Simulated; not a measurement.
# ZnCa2N2, Hartree-Fock: a self-consistent calculation at fixed positions

Program: an electronic-structure code (development build), plane waves with its own PAW datasets. The cell matches entry 1005002 of the Crystallography Open Database, at 1.029 times its volume per atom.

## Input

Lengths are in Å, energies in eV and positions fractional. Keys for the starting density, mixing and convergence are left out.

```yaml
crystal:
  lattice:
    - [0.0, 3.618238, 0.0]
    - [3.618238, 0.0, 0.0]
    - [1.809119, 1.809119, -6.390504]
  atoms:
    - { symbol: Zn, position: [0.0, 0.0, 0.0] }
    - { symbol: Ca, position: [0.336, 0.336, 0.328] }
    - { symbol: Ca, position: [0.664, 0.664, 0.672] }
    - { symbol: "N", position: [0.1455, 0.1455, 0.709] }
    - { symbol: "N", position: [0.8545, 0.8545, 0.291] }
kpoints:
  mp_grid: { grid: [3, 3, 2], shift: [0, 0, 0] }
magnetization:
  spin_polarized: false
scf:
  occupations: { method: fermi_dirac }
hamiltonian:
  pseudopotentials: { kind: paw }
  xc: hf
basis:
  ecutwfc: 420
```

## Result

The hybrid ran on the mesh above. Its free energy and density were then corrected to a 5×5×3 mesh, by adding the change that a PBE run showed between the two meshes.

- Free energy: -7635.8950 eV per cell, -1527.1790 eV per atom (its zero depends on the PAW datasets)
- Valence electrons: 42
- k-points at the start of the run: 8
- Spin: not polarised

Electrons near each atom are the smooth valence density's integral over a sphere (radii in Å: Zn 1.40, Ca 1.40, N 1.02). The spheres may overlap, only waves up to 11 Å⁻¹ are summed, and the values aren't ionic charges.

| Atom | Electrons |
|---|---|
| Zn 1 | 11.88 |
| Ca 2 | 8.45 |
| Ca 3 | 8.45 |
| N 4 | 4.90 |
| N 5 | 4.90 |

Long-wave Fourier components of the smooth valence density, as the integral over the cell of the density times exp(-iG·r), in electrons:

| h k l | d, Å | Re | Im |
|---|---|---|---|
| 0 0 1 | 6.391 | 0.29 | 0.00 |
| 0 1 0 | 3.481 | 7.70 | 0.00 |
| 0 1 1 | 3.481 | 7.70 | 0.00 |
| 1 0 0 | 3.481 | 7.70 | 0.00 |
| 1 0 1 | 3.481 | 7.70 | 0.00 |
| 0 0 2 | 3.195 | -4.92 | 0.00 |
| 0 1 2 | 2.758 | 12.5 | 0.00 |
| 0 1 -1 | 2.758 | 12.5 | 0.00 |
| 1 0 2 | 2.758 | 12.5 | 0.00 |
| 1 0 -1 | 2.758 | 12.5 | 0.00 |
| 1 1 1 | 2.558 | 23.4 | 0.00 |
| 1 -1 0 | 2.558 | 23.4 | 0.00 |
| 1 1 0 | 2.375 | 1.71 | 0.00 |
| 1 1 2 | 2.375 | 1.71 | 0.00 |

This state isn't known to be the ground state.
